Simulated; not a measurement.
# Al4Lu2Ge4, r2SCAN: a self-consistent calculation at fixed positions

Program: an electronic-structure code (development build), plane waves with its own PAW datasets. The cell is strained, with displaced atoms. It was generated, and needn't be a real material.

## Input

Lengths are in Å, energies in eV and positions fractional. Keys for the starting density, mixing and convergence are left out.

```yaml
crystal:
  lattice:
    - [6.276448, 3.617341, -0.05844]
    - [-2.054222, 3.551649, 0.02264]
    - [-0.064464, 0.004351, 6.61112]
  atoms:
    - { symbol: Al, position: [0.135718, 0.47934, 0.654987] }
    - { symbol: Al, position: [0.656474, 0.989754, 0.676242] }
    - { symbol: Al, position: [0.349646, 0.975262, 0.354739] }
    - { symbol: Al, position: [0.844002, 0.457841, 0.369131] }
    - { symbol: Lu, position: [0.990227, 0.990727, 0.04455] }
    - { symbol: Lu, position: [0.487889, 0.561267, 0.975308] }
    - { symbol: Ge, position: [0.142628, 0.477159, 0.228613] }
    - { symbol: Ge, position: [0.679685, 0.978918, 0.260108] }
    - { symbol: Ge, position: [0.355314, 0.045754, 0.742508] }
    - { symbol: Ge, position: [0.856689, 0.512492, 0.747755] }
kpoints:
  mp_grid: { grid: [3, 5, 3], shift: [0.0, 0.5, 0.5] }
magnetization:
  spin_polarized: false
scf:
  occupations: { method: fermi_dirac }
  lower_state_search: "off"
hamiltonian:
  pseudopotentials: { kind: paw }
  xc: r2scan
basis:
  ecutwfc: 500
```

## Result

- Free energy: -48862.2946 eV per cell, -4886.2295 eV per atom (its zero depends on the PAW datasets)
- Energy extrapolated to zero smearing: -48862.2350 eV per cell
- Valence electrons: 118
- k-points at the start of the run: 23
- Spin: not polarised

Electrons near each atom are the smooth valence density's integral over a sphere (radii in Å: Al 1.40, Lu 1.40, Ge 1.40). The spheres may overlap, only waves up to 11 Å⁻¹ are summed, and the values aren't ionic charges.

| Atom | Electrons |
|---|---|
| Al 1 | 2.30 |
| Al 2 | 2.29 |
| Al 3 | 2.06 |
| Al 4 | 2.32 |
| Lu 5 | 23.04 |
| Lu 6 | 22.91 |
| Ge 7 | 13.39 |
| Ge 8 | 13.34 |
| Ge 9 | 13.44 |
| Ge 10 | 13.47 |

Long-wave Fourier components of the smooth valence density, as its integral over the cell times exp(-iG·r), in electrons:

| h k l | d, Å | Re | Im |
|---|---|---|---|
| 1 0 0 | 7.244 | 2.86 | 1.44 |
| 0 0 1 | 6.610 | 39.4 | -2.21 |
| 1 0 -1 | 4.923 | -1.16 | 9.23 |
| 1 0 1 | 4.844 | 2.77 | -13.2 |
| 0 1 0 | 4.103 | 1.10 | 6.02 |
| 2 0 0 | 3.622 | 22.2 | 7.28 |
| 1 -1 0 | 3.572 | 14.8 | 9.36 |
| 1 1 0 | 3.568 | 5.05 | -1.58 |
| 0 1 1 | 3.503 | -0.13 | -0.42 |
| 0 1 -1 | 3.469 | -2.62 | 16.2 |
| 0 0 2 | 3.305 | -9.10 | -6.64 |
| 2 0 -1 | 3.198 | 70.1 | 1.44 |
| 1 -1 -1 | 3.166 | 0.13 | 12.6 |
| 2 0 1 | 3.155 | -0.26 | 4.89 |

This state isn't known to be the ground state.
